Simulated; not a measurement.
# RbSb, a composed functional: a self-consistent calculation at fixed positions

Program: an electronic-structure code (development build), plane waves with its own PAW datasets. The cell is a known structure type with other elements put in, then strained and with its atoms displaced. It was generated, and needn't be a real material.

## Input

Lengths are in Å, energies in eV and positions fractional. Keys for the starting density, mixing and convergence are left out.

```yaml
crystal:
  lattice:
    - [0.001643, 3.475137, 3.476207]
    - [3.471185, 0.002206, 3.475645]
    - [3.478347, 3.481736, -0.004956]
  atoms:
    - { symbol: Rb, position: [0.033379, 0.024152, 0.975828] }
    - { symbol: Sb, position: [0.550458, 0.522968, 0.483683] }
kpoints:
  mp_grid: { grid: [5, 5, 5], shift: [0.0, 0.0, 0.0] }
magnetization:
  spin_polarized: false
scf:
  occupations: { method: fermi_dirac }
  lower_state_search: "off"
hamiltonian:
  pseudopotentials: { kind: paw }
  xc: { exchange: rpbe, correlation: pbe }
basis:
  ecutwfc: 420
```

## Result

- Free energy: -9766.2615 eV per cell, -4883.1307 eV per atom (its zero depends on the PAW datasets)
- Energy extrapolated to zero smearing: -9766.1788 eV per cell
- Valence electrons: 24
- k-points at the start of the run: 63
- Spin: not polarised

Electrons near each atom are the smooth valence density's integral over a sphere (radii in Å: Rb 1.40, Sb 1.40). The spheres may overlap, only waves up to 11 Å⁻¹ are summed, and the values aren't ionic charges.

| Atom | Electrons |
|---|---|
| Rb 1 | 7.51 |
| Sb 2 | 12.98 |

Long-wave Fourier components of the smooth valence density, as its integral over the cell times exp(-iG·r), in electrons:

| h k l | d, Å | Re | Im |
|---|---|---|---|
| 0 0 1 | 4.022 | -5.27 | -0.27 |
| 1 1 1 | 4.014 | -4.69 | 2.65 |
| 1 0 0 | 4.011 | -4.84 | 2.22 |
| 0 1 0 | 4.011 | -5.21 | 0.71 |
| 1 1 0 | 3.478 | 13.5 | -6.15 |
| 1 0 1 | 3.477 | 14.6 | -2.40 |
| 0 1 1 | 3.474 | 14.8 | -0.41 |
| 0 1 -1 | 2.461 | 10.1 | -2.71 |
| 1 1 2 | 2.461 | 10.2 | -2.04 |
| 1 0 -1 | 2.460 | 9.58 | -4.08 |
| 2 1 1 | 2.458 | 8.52 | -5.84 |
| 1 2 1 | 2.456 | 9.28 | -4.62 |
| 1 -1 0 | 2.454 | 10.3 | -1.44 |
| 1 1 -1 | 2.099 | -3.37 | 2.26 |

This state isn't known to be the ground state.
